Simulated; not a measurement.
# Sr2B4Ir4, a composed functional: a self-consistent calculation at fixed positions

Program: an electronic-structure code (development build), plane waves with its own PAW datasets. The cell matches entry 7209434 of the Crystallography Open Database, at 0.992 times its volume per atom.

## Input

Lengths are in Å, energies in eV and positions fractional. Keys for the starting density, mixing and convergence are left out.

```yaml
crystal:
  lattice:
    - [0.0, 4.689435, 3.005447]
    - [0.0, -4.689435, 3.005447]
    - [5.347173, 0.0, -3.005447]
  atoms:
    - { symbol: Sr, position: [0.0, 0.0, 0.0] }
    - { symbol: Sr, position: [0.75, 0.25, 0.5] }
    - { symbol: B, position: [0.323, 0.677, 0.0] }
    - { symbol: B, position: [0.677, 0.323, 0.0] }
    - { symbol: B, position: [0.427, 0.573, 0.5] }
    - { symbol: B, position: [0.073, 0.927, 0.5] }
    - { symbol: Ir, position: [0.3698, 0.3698, 0.7396] }
    - { symbol: Ir, position: [0.6302, 0.6302, 0.2604] }
    - { symbol: Ir, position: [0.3802, 0.8802, 0.7604] }
    - { symbol: Ir, position: [0.1198, 0.6198, 0.2396] }
kpoints:
  mp_grid: { grid: [4, 4, 4], shift: [0.5, 0.5, 0.0] }
magnetization:
  spin_polarized: false
scf:
  occupations: { method: fermi_dirac }
  lower_state_search: "off"
hamiltonian:
  pseudopotentials: { kind: paw }
  xc: { exchange: pbe, correlation: pbe }
basis:
  ecutwfc: 420
```

## Result

- Free energy: -55459.5213 eV per cell, -5545.9521 eV per atom (its zero depends on the PAW datasets)
- Energy extrapolated to zero smearing: -55459.4864 eV per cell
- Valence electrons: 100
- k-points at the start of the run: 15
- Spin: not polarised

Electrons near each atom are the smooth valence density's integral over a sphere (radii in Å: Sr 1.40, B 1.15, Ir 1.40). The spheres may overlap, only waves up to 11 Å⁻¹ are summed, and the values aren't ionic charges.

| Atom | Electrons |
|---|---|
| Sr 1 | 8.15 |
| Sr 2 | 8.15 |
| B 3 | 3.17 |
| B 4 | 3.17 |
| B 5 | 3.17 |
| B 6 | 3.17 |
| Ir 7 | 16.41 |
| Ir 8 | 16.41 |
| Ir 9 | 16.41 |
| Ir 10 | 16.41 |

Long-wave Fourier components of the smooth valence density, as its integral over the cell times exp(-iG·r), in electrons:

| h k l | d, Å | Re | Im |
|---|---|---|---|
| 0 1 0 | 4.574 | -13.3 | 13.3 |
| 0 1 -1 | 4.574 | -13.3 | -13.3 |
| 1 0 0 | 4.574 | -13.3 | -13.3 |
| 1 0 -1 | 4.574 | -13.3 | 13.3 |
| 1 -1 1 | 3.526 | 3.70 | 0.00 |
| 1 -1 -1 | 3.526 | 3.70 | 0.00 |
| 0 1 1 | 2.914 | 18.3 | 18.3 |
| 0 1 -2 | 2.914 | 18.3 | -18.3 |
| 1 0 1 | 2.914 | 18.3 | -18.3 |
| 1 0 -2 | 2.914 | 18.3 | 18.3 |
| 1 -2 0 | 2.685 | -5.88 | 5.88 |
| 1 -2 1 | 2.685 | -5.88 | -5.88 |
| 2 -1 0 | 2.685 | -5.88 | 5.88 |
| 2 -1 -1 | 2.685 | -5.88 | -5.88 |

This state isn't known to be the ground state.
